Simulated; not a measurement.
# Rh5B4Eu2, r2SCAN: a self-consistent calculation at fixed positions

Program: an electronic-structure code (development build), plane waves with its own PAW datasets. The cell is strained, with displaced atoms. It was generated, and needn't be a real material.

## Input

Lengths are in Å, energies in eV and positions fractional. Keys for the starting density, mixing and convergence are left out.

```yaml
crystal:
  lattice:
    - [-5.51186, -0.025507, -0.010239]
    - [2.766405, -0.006283, 5.63151]
    - [2.778952, 4.998383, -0.011676]
  atoms:
    - { symbol: Rh, position: [0.549758, 0.081295, 0.066839] }
    - { symbol: B, position: [0.459242, 0.302828, 0.617338] }
    - { symbol: B, position: [0.810739, 0.285404, 0.373802] }
    - { symbol: B, position: [0.452107, 0.704113, 0.26623] }
    - { symbol: B, position: [0.219532, 0.782776, 0.660983] }
    - { symbol: Rh, position: [0.26741, 0.507593, 0.513693] }
    - { symbol: Rh, position: [0.725171, 0.462722, 0.496842] }
    - { symbol: Eu, position: [0.148684, 0.282693, 0.988676] }
    - { symbol: Eu, position: [0.792183, 0.701411, 0.952094] }
    - { symbol: Rh, position: [0.995173, 0.941656, 0.472316] }
    - { symbol: Rh, position: [0.533453, 0.988719, 0.532873] }
kpoints:
  mp_grid: { grid: [4, 3, 4], shift: [0.5, 0.0, 0.5] }
magnetization:
  spin_polarized: false
scf:
  occupations: { method: fermi_dirac }
  lower_state_search: standard
hamiltonian:
  pseudopotentials: { kind: paw }
  xc: r2scan
basis:
  ecutwfc: 500
```

## Result

- Free energy: -50250.5647 eV per cell, -4568.2332 eV per atom (its zero depends on the PAW datasets)
- Energy extrapolated to zero smearing: -50250.4327 eV per cell
- Valence electrons: 131
- k-points at the start of the run: 24
- Spin: not polarised

Electrons near each atom are the smooth valence density's integral over a sphere (radii in Å: Rh 1.40, B 1.15, Eu 1.40). The spheres may overlap, only waves up to 11 Å⁻¹ are summed, and the values aren't ionic charges.

| Atom | Electrons |
|---|---|
| Rh 1 | 16.54 |
| B 2 | 3.80 |
| B 3 | 3.87 |
| B 4 | 2.78 |
| B 5 | 3.54 |
| Rh 6 | 17.09 |
| Rh 7 | 17.31 |
| Eu 8 | 14.82 |
| Eu 9 | 14.82 |
| Rh 10 | 16.75 |
| Rh 11 | 16.72 |

Long-wave Fourier components of the smooth valence density, as its integral over the cell times exp(-iG·r), in electrons:

| h k l | d, Å | Re | Im |
|---|---|---|---|
| 0 1 0 | 5.626 | 3.78 | -3.95 |
| 0 0 1 | 4.985 | -22.0 | 0.08 |
| 1 -1 -1 | 4.448 | 6.89 | -2.57 |
| 1 0 -1 | 4.448 | 0.34 | 0.33 |
| 1 -1 0 | 4.429 | 2.31 | -0.94 |
| 1 0 0 | 4.409 | -8.38 | 8.15 |
| 0 1 -1 | 3.744 | 10.2 | -2.75 |
| 0 1 1 | 3.719 | 1.44 | -13.2 |
| 1 -2 0 | 2.966 | -20.9 | -11.6 |
| 1 -2 -1 | 2.965 | -18.9 | 0.36 |
| 1 1 -1 | 2.965 | -31.4 | 0.92 |
| 1 1 0 | 2.947 | -16.8 | 9.18 |
| 0 2 0 | 2.813 | 21.9 | 3.01 |
| 1 0 -2 | 2.772 | 4.74 | -12.8 |

This state isn't known to be the ground state.
